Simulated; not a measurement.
# CrMg2F6, a composed functional: a self-consistent calculation at fixed positions

Program: an electronic-structure code (development build), plane waves with its own PAW datasets. The cell is a known structure type with other elements put in, at an estimated volume. It was generated, and needn't be a real material.

## Input

Lengths are in Å, energies in eV and positions fractional. Keys for the starting density, mixing and convergence are left out.

```yaml
crystal:
  lattice:
    - [0.0, 3.686511, 3.686511]
    - [3.686511, 0.0, 3.686511]
    - [3.686511, 3.686511, 0.0]
  atoms:
    - { symbol: Cr, position: [0.0, 0.0, 0.0] }
    - { symbol: Mg, position: [0.25, 0.25, 0.25] }
    - { symbol: Mg, position: [0.75, 0.75, 0.75] }
    - { symbol: F, position: [0.798, 0.202, 0.202] }
    - { symbol: F, position: [0.202, 0.798, 0.202] }
    - { symbol: F, position: [0.202, 0.798, 0.798] }
    - { symbol: F, position: [0.798, 0.202, 0.798] }
    - { symbol: F, position: [0.202, 0.202, 0.798] }
    - { symbol: F, position: [0.798, 0.798, 0.202] }
kpoints:
  mp_grid: { grid: [4, 4, 4], shift: [0.0, 0.0, 0.0] }
magnetization:
  spin_polarized: false
scf:
  occupations: { method: fermi_dirac }
  lower_state_search: "off"
hamiltonian:
  pseudopotentials: { kind: paw }
  xc: { exchange: r2scan, correlation: pbe }
basis:
  ecutwfc: 500
```

## Result

- Free energy: -12079.6554 eV per cell, -1342.1839 eV per atom (its zero depends on the PAW datasets)
- Energy extrapolated to zero smearing: -12079.5883 eV per cell
- Valence electrons: 76
- k-points at the start of the run: 8
- Spin: not polarised

Electrons near each atom are the smooth valence density's integral over a sphere (radii in Å: Cr 1.40, Mg 1.40, F 0.96). The spheres may overlap, only waves up to 11 Å⁻¹ are summed, and the values aren't ionic charges.

| Atom | Electrons |
|---|---|
| Cr 1 | 25.54 |
| Mg 2 | 8.69 |
| Mg 3 | 8.69 |
| F 4 | 7.16 |
| F 5 | 7.16 |
| F 6 | 7.16 |
| F 7 | 7.16 |
| F 8 | 7.16 |
| F 9 | 7.16 |

Long-wave Fourier components of the smooth valence density, as its integral over the cell times exp(-iG·r), in electrons:

| h k l | d, Å | Re | Im |
|---|---|---|---|
| 0 1 0 | 4.257 | 22.1 | 0.00 |
| 1 0 0 | 4.257 | 22.1 | 0.00 |
| 0 0 1 | 4.257 | 22.1 | 0.00 |
| 1 1 1 | 4.257 | 22.1 | 0.00 |
| 1 1 0 | 3.687 | 9.25 | 0.00 |
| 0 1 1 | 3.687 | 9.25 | 0.00 |
| 1 0 1 | 3.687 | 9.25 | 0.00 |
| 1 -1 0 | 2.607 | 15.2 | 0.00 |
| 0 1 -1 | 2.607 | 15.2 | 0.00 |
| 1 0 -1 | 2.607 | 15.2 | 0.00 |
| 1 2 1 | 2.607 | 15.2 | 0.00 |
| 2 1 1 | 2.607 | 15.2 | 0.00 |
| 1 1 2 | 2.607 | 15.2 | 0.00 |
| 0 2 1 | 2.223 | 5.75 | 0.00 |

This state isn't known to be the ground state.
